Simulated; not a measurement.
# Nd3Ni, PBE: a self-consistent calculation at fixed positions

Program: an electronic-structure code (development build), plane waves with its own PAW datasets. The system is an isolated atom, molecule or cluster in a periodic box.

## Input

Lengths are in Å, energies in eV and positions fractional. Keys for the starting density, mixing and convergence are left out.

```yaml
crystal:
  lattice:
    - [12.822225, 0.0, 0.0]
    - [0.0, 10.915064, 0.0]
    - [0.0, 0.0, 11.474247]
  atoms:
    - { symbol: Nd, position: [0.552856702, 0.616755189, 0.422219542] }
    - { symbol: Nd, position: [0.673758536, 0.383244811, 0.635432154] }
    - { symbol: Nd, position: [0.326241464, 0.454876519, 0.364567846] }
    - { symbol: Ni, position: [0.418551853, 0.509303026, 0.615613389] }
kpoints:
  mp_grid: { grid: [1, 1, 1], shift: [0.0, 0.0, 0.0] }
magnetization:
  spin_polarized: false
scf:
  occupations: { method: fermi_dirac }
  lower_state_search: "off"
hamiltonian:
  pseudopotentials: { kind: paw }
  xc: pbe
basis:
  ecutwfc: 420
```

## Result

- Free energy: -27817.7779 eV per cell, -6954.4445 eV per atom (its zero depends on the PAW datasets)
- Energy extrapolated to zero smearing: -27816.4937 eV per cell
- Valence electrons: 60
- k-points at the start of the run: 1
- Spin: not polarised

Electrons near each atom are the smooth valence density's integral over a sphere (radii in Å: Nd 1.40, Ni 1.38). The spheres may overlap, only waves up to 11 Å⁻¹ are summed, and the values aren't ionic charges.

| Atom | Electrons |
|---|---|
| Nd 1 | 11.51 |
| Nd 2 | 11.43 |
| Nd 3 | 11.48 |
| Ni 4 | 17.09 |

Long-wave Fourier components of the smooth valence density, as its integral over the cell times exp(-iG·r), in electrons:

| h k l | d, Å | Re | Im |
|---|---|---|---|
| 1 0 0 | 12.822 | -40.3 | -4.48 |
| 0 0 1 | 11.474 | -42.0 | 5.72 |
| 0 1 0 | 10.915 | -49.4 | -2.56 |
| 1 0 1 | 8.550 | 20.5 | -1.75 |
| 1 0 -1 | 8.550 | 38.2 | 7.45 |
| 1 1 0 | 8.311 | 35.8 | 4.61 |
| 1 -1 0 | 8.311 | 31.5 | 11.1 |
| 0 1 1 | 7.908 | 41.3 | -5.58 |
| 0 1 -1 | 7.908 | 28.2 | 4.89 |
| 1 1 1 | 6.731 | -23.4 | 12.2 |
| 1 1 -1 | 6.731 | -27.1 | -15.2 |
| 1 -1 1 | 6.731 | -13.1 | -12.4 |
| 1 -1 -1 | 6.731 | -34.3 | -5.35 |
| 2 0 0 | 6.411 | 5.00 | 7.63 |

This state isn't known to be the ground state.
